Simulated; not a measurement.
# Mg2Cr4O8, PBE: a self-consistent calculation at fixed positions

Program: an electronic-structure code (development build), plane waves with its own PAW datasets. The cell is a slab in vacuum. It was generated, and needn't be a real material.

## Input

Lengths are in Å, energies in eV and positions fractional. Keys for the starting density, mixing and convergence are left out.

```yaml
crystal:
  lattice:
    - [5.839928, 0.0, 0.0]
    - [2.908833, 5.192178, 0.0]
    - [0.0, 0.0, 14.679528]
  atoms:
    - { symbol: Mg, position: [0.404486, 0.453235, 0.303656] }
    - { symbol: Mg, position: [0.996634, 0.159281, 0.230992] }
    - { symbol: Cr, position: [0.568232, 0.633801, 0.101032] }
    - { symbol: Cr, position: [0.594983, 0.095132, 0.091219] }
    - { symbol: Cr, position: [0.085653, 0.593278, 0.106257] }
    - { symbol: Cr, position: [0.821777, 0.707761, 0.283763] }
    - { symbol: O, position: [0.279245, 0.289215, 0.027292] }
    - { symbol: O, position: [0.888892, 0.491308, 0.186807] }
    - { symbol: O, position: [0.731009, 0.28858, 0.023956] }
    - { symbol: O, position: [0.795361, 0.766124, 0.01651] }
    - { symbol: O, position: [0.295127, 0.714062, 0.037719] }
    - { symbol: O, position: [0.927265, 0.936203, 0.190061] }
    - { symbol: O, position: [0.396124, 0.474293, 0.163104] }
    - { symbol: O, position: [0.498485, 0.880903, 0.19865] }
kpoints:
  mp_grid: { grid: [4, 4, 1], shift: [0.0, 0.5, 0.0] }
magnetization:
  spin_polarized: false
scf:
  occupations: { method: fermi_dirac }
  lower_state_search: "off"
hamiltonian:
  pseudopotentials: { kind: paw }
  xc: pbe
basis:
  ecutwfc: 420
```

## Result

- Free energy: -21890.8168 eV per cell, -1563.6298 eV per atom (its zero depends on the PAW datasets)
- Energy extrapolated to zero smearing: -21890.4541 eV per cell
- Valence electrons: 124
- k-points at the start of the run: 8
- Spin: not polarised

Electrons near each atom are the smooth valence density's integral over a sphere (radii in Å: Mg 1.40, Cr 1.40, O 0.95). The spheres may overlap, only waves up to 11 Å⁻¹ are summed, and the values aren't ionic charges.

| Atom | Electrons |
|---|---|
| Mg 1 | 8.87 |
| Mg 2 | 10.11 |
| Cr 3 | 14.50 |
| Cr 4 | 13.66 |
| Cr 5 | 14.38 |
| Cr 6 | 13.41 |
| O 7 | 5.50 |
| O 8 | 5.82 |
| O 9 | 5.43 |
| O 10 | 5.50 |
| O 11 | 5.61 |
| O 12 | 5.71 |
| O 13 | 5.78 |
| O 14 | 5.60 |

Long-wave Fourier components of the smooth valence density, as its integral over the cell times exp(-iG·r), in electrons:

| h k l | d, Å | Re | Im |
|---|---|---|---|
| 0 0 1 | 14.680 | 61.3 | -81.7 |
| 0 0 2 | 7.340 | -9.49 | -51.3 |
| 0 1 0 | 5.192 | -19.8 | 15.3 |
| 1 0 0 | 5.095 | -5.84 | 14.1 |
| 1 1 0 | 5.085 | -7.17 | 15.9 |
| 0 1 1 | 4.895 | 5.09 | 18.9 |
| 0 1 -1 | 4.895 | -18.6 | -7.70 |
| 0 0 3 | 4.893 | -0.36 | -14.1 |
| 1 0 1 | 4.813 | 1.81 | 4.15 |
| 1 0 -1 | 4.813 | -19.0 | 5.44 |
| 1 1 1 | 4.805 | 5.46 | 14.2 |
| 1 1 -1 | 4.805 | -10.0 | 4.01 |
| 0 1 2 | 4.239 | 6.93 | 0.39 |
| 0 1 -2 | 4.239 | -5.88 | -8.30 |

This state isn't known to be the ground state.
